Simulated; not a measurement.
# CdBa3N, a composed functional: a self-consistent calculation at fixed positions

Program: an electronic-structure code (development build), plane waves with its own PAW datasets. The cell is a known structure type with other elements put in, at an estimated volume. It was generated, and needn't be a real material.

## Input

Lengths are in Å, energies in eV and positions fractional. Keys for the starting density, mixing and convergence are left out.

```yaml
crystal:
  lattice:
    - [5.157739, 0.0, 0.0]
    - [0.0, 5.157739, 0.0]
    - [0.0, 0.0, 5.157739]
  atoms:
    - { symbol: Cd, position: [0.0, 0.0, 0.0] }
    - { symbol: Ba, position: [0.0, 0.5, 0.5] }
    - { symbol: Ba, position: [0.5, 0.0, 0.5] }
    - { symbol: Ba, position: [0.5, 0.5, 0.0] }
    - { symbol: "N", position: [0.5, 0.5, 0.5] }
kpoints:
  mp_grid: { grid: [2, 2, 2], shift: [0, 0, 0] }
magnetization:
  spin_polarized: false
scf:
  occupations: { method: fermi_dirac }
hamiltonian:
  pseudopotentials: { kind: paw }
  xc:
    exchange: pbe
    correlation: pbe
    exx: { coeff: 0.28, omega: 0.284 }
basis:
  ecutwfc: 420
```

## Result

The hybrid ran on the mesh above. Its free energy and density were then corrected to a 4×4×4 mesh, by adding the change that a PBE run showed between the two meshes.

- Free energy: -26507.1992 eV per cell, -5301.4398 eV per atom (its zero depends on the PAW datasets)
- Valence electrons: 55
- k-points at the start of the run: 4
- Spin: not polarised

Electrons near each atom are the smooth valence density's integral over a sphere (radii in Å: Cd 1.40, Ba 1.40, N 1.02). The spheres may overlap, only waves up to 11 Å⁻¹ are summed, and the values aren't ionic charges.

| Atom | Electrons |
|---|---|
| Cd 1 | 18.79 |
| Ba 2 | 7.51 |
| Ba 3 | 7.51 |
| Ba 4 | 7.51 |
| N 5 | 4.88 |

Long-wave Fourier components of the smooth valence density, as its integral over the cell times exp(-iG·r), in electrons:

| h k l | d, Å | Re | Im |
|---|---|---|---|
| 0 0 1 | 5.158 | 5.88 | 0.00 |
| 0 1 0 | 5.158 | 5.88 | 0.00 |
| 1 0 0 | 5.158 | 5.88 | 0.00 |
| 0 1 1 | 3.647 | 14.7 | 0.00 |
| 0 1 -1 | 3.647 | 14.7 | 0.00 |
| 1 0 1 | 3.647 | 14.7 | 0.00 |
| 1 0 -1 | 3.647 | 14.7 | 0.00 |
| 1 1 0 | 3.647 | 14.7 | 0.00 |
| 1 -1 0 | 3.647 | 14.7 | 0.00 |
| 1 1 1 | 2.978 | 19.9 | 0.00 |
| 1 1 -1 | 2.978 | 19.9 | 0.00 |
| 1 -1 1 | 2.978 | 19.9 | 0.00 |
| 1 -1 -1 | 2.978 | 19.9 | 0.00 |
| 0 0 2 | 2.579 | 22.5 | 0.00 |

This state isn't known to be the ground state.
